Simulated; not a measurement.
# Cs3MnF6, a composed functional: a self-consistent calculation at fixed positions

Program: an electronic-structure code (development build), plane waves with its own PAW datasets. The cell is a known structure type with other elements put in, then strained and with its atoms displaced. It was generated, and needn't be a real material.

## Input

Lengths are in Å, energies in eV and positions fractional. Keys for the starting density, mixing and convergence are left out.

```yaml
crystal:
  lattice:
    - [0.067702, 4.644896, 4.502262]
    - [4.584481, -0.046908, 4.616873]
    - [4.546258, 4.721283, -0.008685]
  atoms:
    - { symbol: Cs, position: [0.756618, 0.740721, 0.753201] }
    - { symbol: Cs, position: [0.259002, 0.226495, 0.268807] }
    - { symbol: Cs, position: [0.995361, 0.008886, 0.017971] }
    - { symbol: Mn, position: [0.481428, 0.504734, 0.492387] }
    - { symbol: F, position: [0.318308, 0.69125, 0.699996] }
    - { symbol: F, position: [0.675052, 0.326205, 0.689146] }
    - { symbol: F, position: [0.711999, 0.303555, 0.29546] }
    - { symbol: F, position: [0.293766, 0.714543, 0.316703] }
    - { symbol: F, position: [0.699901, 0.693745, 0.288594] }
    - { symbol: F, position: [0.290699, 0.308544, 0.686178] }
kpoints:
  mp_grid: { grid: [4, 4, 4], shift: [0.5, 0.5, 0.5] }
magnetization:
  spin_polarized: false
scf:
  occupations: { method: gaussian, width: 0.018 }
  lower_state_search: "off"
hamiltonian:
  pseudopotentials: { kind: paw }
  xc:
    exchange: { pbe: { weight: 1.0, kappa: 0.781, mu: 0.1159 } }
    correlation: pbesol
basis:
  ecutwfc: 420
```

## Result

- Free energy: -25404.3408 eV per cell, -2540.4341 eV per atom (its zero depends on the PAW datasets)
- Energy extrapolated to zero smearing: -25404.3341 eV per cell
- Valence electrons: 84
- k-points at the start of the run: 32
- Spin: not polarised

Electrons near each atom are the smooth valence density's integral over a sphere (radii in Å: Cs 1.40, Mn 1.40, F 0.96). The spheres may overlap, only waves up to 11 Å⁻¹ are summed, and the values aren't ionic charges.

| Atom | Electrons |
|---|---|
| Cs 1 | 6.68 |
| Cs 2 | 6.68 |
| Cs 3 | 6.74 |
| Mn 4 | 17.08 |
| F 5 | 6.73 |
| F 6 | 6.71 |
| F 7 | 6.74 |
| F 8 | 6.77 |
| F 9 | 6.71 |
| F 10 | 6.75 |

Long-wave Fourier components of the smooth valence density, as its integral over the cell times exp(-iG·r), in electrons:

| h k l | d, Å | Re | Im |
|---|---|---|---|
| 0 1 0 | 5.387 | -20.0 | 0.64 |
| 0 0 1 | 5.325 | -20.6 | -1.53 |
| 1 1 1 | 5.316 | -20.3 | -2.39 |
| 1 0 0 | 5.210 | -19.6 | -1.42 |
| 1 0 1 | 4.705 | 23.4 | 2.48 |
| 1 1 0 | 4.562 | 22.3 | -1.28 |
| 0 1 1 | 4.530 | 22.2 | -2.29 |
| 0 1 -1 | 3.320 | 15.6 | 2.34 |
| 1 1 2 | 3.275 | 15.1 | 3.54 |
| 1 2 1 | 3.253 | 14.4 | -1.36 |
| 1 -1 0 | 3.252 | 15.2 | 0.27 |
| 2 1 1 | 3.232 | 14.6 | -1.63 |
| 1 0 -1 | 3.178 | 13.4 | 4.11 |
| 1 -1 1 | 2.841 | -6.26 | -0.02 |

This state isn't known to be the ground state.
